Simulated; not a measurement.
# Sr2CrO2Br2, a composed functional: a self-consistent calculation at fixed positions

Program: an electronic-structure code (development build), plane waves with its own PAW datasets. The cell is a known structure type with other elements put in, at an estimated volume. It was generated, and needn't be a real material.

## Input

Lengths are in Å, energies in eV and positions fractional. Keys for the starting density, mixing and convergence are left out.

```yaml
crystal:
  lattice:
    - [0.0, 3.9454622, 0.0]
    - [3.9454622, 0.0, 0.0]
    - [1.97273159, 1.97273159, -8.47023823]
  atoms:
    - { symbol: Sr, position: [0.395, 0.395, 0.21] }
    - { symbol: Sr, position: [0.605, 0.605, 0.79] }
    - { symbol: Cr, position: [0.0, 0.0, 0.0] }
    - { symbol: O, position: [0.5, 0.0, 0.0] }
    - { symbol: O, position: [0.0, 0.5, 0.0] }
    - { symbol: Br, position: [0.147, 0.147, 0.706] }
    - { symbol: Br, position: [0.853, 0.853, 0.294] }
kpoints:
  mp_grid: { grid: [5, 5, 2], shift: [0.5, 0.5, 0.5] }
magnetization:
  spin_polarized: false
scf:
  occupations: { method: fermi_dirac, width: 0.0451 }
  lower_state_search: "off"
hamiltonian:
  pseudopotentials: { kind: paw }
  xc:
    exchange: { pbe: { weight: 1.0, kappa: 0.644, mu: 0.1114 } }
    correlation: pbesol
basis:
  ecutwfc: 420
```

## Result

- Free energy: -16895.1415 eV per cell, -2413.5916 eV per atom (its zero depends on the PAW datasets)
- Energy extrapolated to zero smearing: -16895.1163 eV per cell
- Valence electrons: 60
- k-points at the start of the run: 15
- Spin: not polarised

Electrons near each atom are the smooth valence density's integral over a sphere (radii in Å: Sr 1.40, Cr 1.40, O 0.95, Br 1.40). The spheres may overlap, only waves up to 11 Å⁻¹ are summed, and the values aren't ionic charges.

| Atom | Electrons |
|---|---|
| Sr 1 | 8.18 |
| Sr 2 | 8.18 |
| Cr 3 | 14.16 |
| O 4 | 5.67 |
| O 5 | 5.67 |
| Br 6 | 6.27 |
| Br 7 | 6.27 |

Long-wave Fourier components of the smooth valence density, as its integral over the cell times exp(-iG·r), in electrons:

| h k l | d, Å | Re | Im |
|---|---|---|---|
| 0 0 1 | 8.470 | 25.9 | 0.00 |
| 0 0 2 | 4.235 | 2.83 | 0.00 |
| 0 1 0 | 3.843 | 6.24 | 0.00 |
| 1 0 0 | 3.843 | 6.24 | 0.00 |
| 0 1 1 | 3.843 | 6.25 | 0.00 |
| 1 0 1 | 3.843 | 6.25 | 0.00 |
| 0 1 -1 | 3.234 | 7.71 | 0.00 |
| 1 0 -1 | 3.234 | 7.71 | 0.00 |
| 0 1 2 | 3.234 | 7.71 | 0.00 |
| 1 0 2 | 3.234 | 7.71 | 0.00 |
| 0 0 3 | 2.823 | 15.3 | 0.00 |
| 1 -1 0 | 2.790 | 13.7 | 0.00 |
| 1 1 1 | 2.790 | 13.7 | 0.00 |
| 1 1 0 | 2.650 | 1.19 | 0.00 |

This state isn't known to be the ground state.
